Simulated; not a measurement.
# Gd2O2, PBE: a self-consistent calculation at fixed positions

Program: an electronic-structure code (development build), plane waves with its own PAW datasets. The cell matches entry 1539084 of the Crystallography Open Database, at 1.010 times its volume per atom.

## Input

Lengths are in Å, energies in eV and positions fractional. Keys for the starting density, mixing and convergence are left out.

```yaml
crystal:
  lattice:
    - [0.0, 5.41831695, 5.41831695]
    - [2.70915848, 0.0, 2.70915848]
    - [2.70915848, 2.70915848, 0.0]
  atoms:
    - { symbol: Gd, position: [0.0, 0.0, 0.0], spin: 7.0 }
    - { symbol: Gd, position: [0.5, 0.0, 0.0], spin: -7.0 }
    - { symbol: O, position: [0.125, 0.25, 0.25] }
    - { symbol: O, position: [0.625, 0.25, 0.25] }
kpoints:
  mp_grid: { grid: [3, 6, 6], shift: [0.5, 0.0, 0.0] }
magnetization:
  spin_polarized: true
scf:
  occupations: { method: fermi_dirac, width: 0.1025 }
hamiltonian:
  pseudopotentials: { kind: paw }
  xc: pbe
basis:
  ecutwfc: 420
```

## Result

- Free energy: -19805.1938 eV per cell, -4951.2985 eV per atom (its zero depends on the PAW datasets)
- Energy extrapolated to zero smearing: -19805.1535 eV per cell
- Valence electrons: 48
- k-points at the start of the run: 56 (the crystal's symmetry wasn't imposed)
- Spin: collinear
- Total spin moment of the cell: about 0.0 μB

Electrons near each atom are the smooth valence density's integral over a sphere (radii in Å: Gd 1.40, O 0.95). The spheres may overlap, only waves up to 11 Å⁻¹ are summed, and the values aren't ionic charges. The spin moments are the program's own, from other spheres that don't overlap.

| Atom | Electrons | Spin moment, μB |
|---|---|---|
| Gd 1 | 15.78 | 6.74 |
| Gd 2 | 15.78 | -6.74 |
| O 3 | 5.66 | -0.01 |
| O 4 | 5.66 | 0.01 |

Long-wave Fourier components of the smooth valence density, as its integral over the cell times exp(-iG·r), in electrons:

| h k l | d, Å | Re | Im |
|---|---|---|---|
| 0 0 1 | 3.128 | 21.7 | -9.22 |
| 0 1 0 | 3.128 | 21.7 | -9.22 |
| 2 1 1 | 3.128 | 21.7 | 9.22 |
| 2 0 0 | 3.128 | 21.7 | -9.23 |
| 0 1 1 | 2.709 | 10.5 | 0.03 |
| 2 0 1 | 2.709 | 10.5 | -0.03 |
| 2 1 0 | 2.709 | 10.5 | -0.03 |
| 0 1 -1 | 1.916 | 17.9 | 0.00 |
| 2 1 2 | 1.916 | 17.9 | 0.00 |
| 2 2 1 | 1.916 | 17.9 | 0.00 |
| 2 0 -1 | 1.916 | 17.9 | 0.00 |
| 2 -1 0 | 1.916 | 17.9 | 0.00 |
| 4 1 1 | 1.916 | 17.9 | 0.00 |
| 2 2 2 | 1.634 | 8.92 | -4.17 |

This state isn't known to be the ground state.
